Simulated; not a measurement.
# Bi4Pr2Cd2, r2SCAN: a self-consistent calculation at fixed positions

Program: an electronic-structure code (development build), plane waves with its own PAW datasets. The cell is a known structure type with other elements put in, at an estimated volume. It was generated, and needn't be a real material.

## Input

Lengths are in Å, energies in eV and positions fractional. Keys for the starting density, mixing and convergence are left out.

```yaml
crystal:
  lattice:
    - [4.662914, 0.0, 0.0]
    - [0.0, 4.662914, 0.0]
    - [0.0, 0.0, 9.989497]
  atoms:
    - { symbol: Bi, position: [0.25, 0.25, 0.8174] }
    - { symbol: Bi, position: [0.75, 0.75, 0.1826] }
    - { symbol: Pr, position: [0.75, 0.75, 0.7617] }
    - { symbol: Pr, position: [0.25, 0.25, 0.2383] }
    - { symbol: Bi, position: [0.75, 0.25, 0.5] }
    - { symbol: Bi, position: [0.25, 0.75, 0.5] }
    - { symbol: Cd, position: [0.75, 0.25, 0.0] }
    - { symbol: Cd, position: [0.25, 0.75, 0.0] }
kpoints:
  mp_grid: { grid: [4, 4, 2], shift: [0.5, 0.5, 0.5] }
magnetization:
  spin_polarized: false
scf:
  occupations: { method: fermi_dirac }
  lower_state_search: standard
hamiltonian:
  pseudopotentials: { kind: paw }
  xc: r2scan
basis:
  ecutwfc: 500
```

## Result

- Free energy: -80079.2131 eV per cell, -10009.9016 eV per atom (its zero depends on the PAW datasets)
- Energy extrapolated to zero smearing: -80078.8937 eV per cell
- Valence electrons: 126
- k-points at the start of the run: 3
- Spin: not polarised

Electrons near each atom are the smooth valence density's integral over a sphere (radii in Å: Bi 1.40, Pr 1.40, Cd 1.40). The spheres may overlap, only waves up to 11 Å⁻¹ are summed, and the values aren't ionic charges.

| Atom | Electrons |
|---|---|
| Bi 1 | 12.99 |
| Bi 2 | 12.99 |
| Pr 3 | 10.43 |
| Pr 4 | 10.43 |
| Bi 5 | 12.88 |
| Bi 6 | 12.88 |
| Cd 7 | 18.90 |
| Cd 8 | 18.90 |

Long-wave Fourier components of the smooth valence density, as its integral over the cell times exp(-iG·r), in electrons:

| h k l | d, Å | Re | Im |
|---|---|---|---|
| 0 0 1 | 9.989 | 23.5 | 0.00 |
| 0 0 2 | 4.995 | 23.8 | 0.00 |
| 0 1 1 | 4.225 | 3.11 | 0.00 |
| 0 1 -1 | 4.225 | -3.11 | 0.00 |
| 1 0 1 | 4.225 | 3.11 | 0.00 |
| 1 0 -1 | 4.225 | -3.11 | 0.00 |
| 0 1 2 | 3.409 | 11.5 | 0.00 |
| 0 1 -2 | 3.409 | -11.5 | 0.00 |
| 1 0 2 | 3.409 | 11.5 | 0.00 |
| 1 0 -2 | 3.409 | -11.5 | 0.00 |
| 0 0 3 | 3.330 | -8.45 | 0.00 |
| 1 1 0 | 3.297 | 16.1 | 0.00 |
| 1 -1 0 | 3.297 | -16.1 | 0.00 |
| 1 1 1 | 3.131 | 3.44 | 0.00 |

This state isn't known to be the ground state.
